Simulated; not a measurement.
# F8Ba2Cu2, r2SCAN: a self-consistent calculation at fixed positions

Program: an electronic-structure code (development build), plane waves with its own PAW datasets. The cell is strained, with displaced atoms. It was generated, and needn't be a real material.

## Input

Lengths are in Å, energies in eV and positions fractional. Keys for the starting density, mixing and convergence are left out.

```yaml
crystal:
  lattice:
    - [4.516886, 0.028132, -0.024819]
    - [2.214536, -7.184657, 0.092235]
    - [0.030779, 0.083149, -5.551736]
  atoms:
    - { symbol: F, position: [0.961215, 0.132099, 0.964267] }
    - { symbol: F, position: [0.082278, 0.865624, 0.46842] }
    - { symbol: F, position: [0.492113, 0.036874, 0.670463] }
    - { symbol: F, position: [0.51608, 0.95631, 0.163037] }
    - { symbol: F, position: [0.292239, 0.393048, 0.751376] }
    - { symbol: F, position: [0.690324, 0.602952, 0.257722] }
    - { symbol: F, position: [0.324431, 0.347035, 0.23792] }
    - { symbol: F, position: [0.656952, 0.67984, 0.750537] }
    - { symbol: Ba, position: [0.136885, 0.72491, 0.001102] }
    - { symbol: Ba, position: [0.852805, 0.278265, 0.49676] }
    - { symbol: Cu, position: [0.417265, 0.174086, 0.978329] }
    - { symbol: Cu, position: [0.598258, 0.808387, 0.480953] }
kpoints:
  mp_grid: { grid: [4, 3, 3], shift: [0.0, 0.5, 0.5] }
magnetization:
  spin_polarized: false
scf:
  occupations: { method: fermi_dirac }
  lower_state_search: "off"
hamiltonian:
  pseudopotentials: { kind: paw }
  xc: r2scan
basis:
  ecutwfc: 500
```

## Result

- Free energy: -31681.5152 eV per cell, -2640.1263 eV per atom (its zero depends on the PAW datasets)
- Energy extrapolated to zero smearing: -31681.4428 eV per cell
- Valence electrons: 114
- k-points at the start of the run: 19
- Spin: not polarised

Electrons near each atom are the smooth valence density's integral over a sphere (radii in Å: F 0.96, Ba 1.40, Cu 1.40). The spheres may overlap, only waves up to 11 Å⁻¹ are summed, and the values aren't ionic charges.

| Atom | Electrons |
|---|---|
| F 1 | 6.70 |
| F 2 | 6.70 |
| F 3 | 6.74 |
| F 4 | 6.73 |
| F 5 | 6.72 |
| F 6 | 6.73 |
| F 7 | 6.74 |
| F 8 | 6.78 |
| Ba 9 | 7.29 |
| Ba 10 | 7.30 |
| Cu 11 | 18.89 |
| Cu 12 | 19.10 |

Long-wave Fourier components of the smooth valence density, as the integral over the cell of the density times exp(-iG·r), in electrons:

| h k l | d, Å | Re | Im |
|---|---|---|---|
| 0 1 0 | 7.196 | 16.7 | 1.61 |
| 0 0 1 | 5.550 | 0.47 | 0.44 |
| 0 1 -1 | 4.458 | -3.42 | -28.2 |
| 0 1 1 | 4.333 | 7.18 | -24.9 |
| 1 0 0 | 4.324 | -31.5 | -0.36 |
| 1 1 0 | 4.294 | -31.3 | -1.50 |
| 0 2 0 | 3.598 | -22.7 | -0.54 |
| 1 0 1 | 3.443 | 2.66 | -19.1 |
| 1 1 1 | 3.399 | -5.04 | 15.9 |
| 1 1 -1 | 3.394 | 2.41 | 18.8 |
| 1 0 -1 | 3.380 | -3.33 | -18.3 |
| 1 -1 0 | 3.308 | 11.5 | 1.24 |
| 1 2 0 | 3.269 | 11.9 | -0.85 |
| 0 2 -1 | 3.060 | -6.18 | -30.0 |

This state isn't known to be the ground state.
